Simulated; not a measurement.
# NpN2, a composed functional: a self-consistent calculation at fixed positions

Program: an electronic-structure code (development build), plane waves with its own PAW datasets. The cell matches entry 4117452 of the Crystallography Open Database, at 1.026 times its volume per atom.

## Input

Lengths are in Å, energies in eV and positions fractional. Keys for the starting density, mixing and convergence are left out.

```yaml
crystal:
  lattice:
    - [0.0, 2.684333, 2.684333]
    - [2.684333, 0.0, 2.684333]
    - [2.684333, 2.684333, 0.0]
  atoms:
    - { symbol: Np, position: [0.0, 0.0, 0.0] }
    - { symbol: "N", position: [0.25, 0.25, 0.25] }
    - { symbol: "N", position: [0.75, 0.75, 0.75] }
kpoints:
  mp_grid: { grid: [6, 6, 6], shift: [0.0, 0.0, 0.0] }
magnetization:
  spin_polarized: false
scf:
  occupations: { method: fermi_dirac }
  lower_state_search: "off"
hamiltonian:
  pseudopotentials: { kind: paw }
  xc:
    exchange: { pbe: { weight: 1.0, kappa: 0.796, mu: 0.213 } }
    correlation: pbe
basis:
  ecutwfc: 420
```

## Result

- Free energy: -15320.4771 eV per cell, -5106.8257 eV per atom (its zero depends on the PAW datasets)
- Energy extrapolated to zero smearing: -15320.3818 eV per cell
- Valence electrons: 25
- k-points at the start of the run: 16
- Spin: not polarised

Electrons near each atom are the smooth valence density's integral over a sphere (radii in Å: Np 1.40, N 1.02). The spheres may overlap, only waves up to 11 Å⁻¹ are summed, and the values aren't ionic charges.

| Atom | Electrons |
|---|---|
| Np 1 | 12.29 |
| N 2 | 4.84 |
| N 3 | 4.84 |

Long-wave Fourier components of the smooth valence density, as the integral over the cell of the density times exp(-iG·r), in electrons:

| h k l | d, Å | Re | Im |
|---|---|---|---|
| 0 0 1 | 3.100 | 6.75 | 0.00 |
| 0 1 0 | 3.100 | 6.75 | 0.00 |
| 1 0 0 | 3.100 | 6.75 | 0.00 |
| 1 1 1 | 3.100 | 6.75 | 0.00 |
| 0 1 1 | 2.684 | -0.83 | 0.00 |
| 1 0 1 | 2.684 | -0.83 | 0.00 |
| 1 1 0 | 2.684 | -0.83 | 0.00 |
| 0 1 -1 | 1.898 | 6.03 | 0.00 |
| 1 0 -1 | 1.898 | 6.03 | 0.00 |
| 1 1 2 | 1.898 | 6.03 | 0.00 |
| 1 2 1 | 1.898 | 6.03 | 0.00 |
| 1 -1 0 | 1.898 | 6.03 | 0.00 |
| 2 1 1 | 1.898 | 6.03 | 0.00 |
| 1 1 -1 | 1.619 | 1.17 | 0.00 |

This state isn't known to be the ground state.
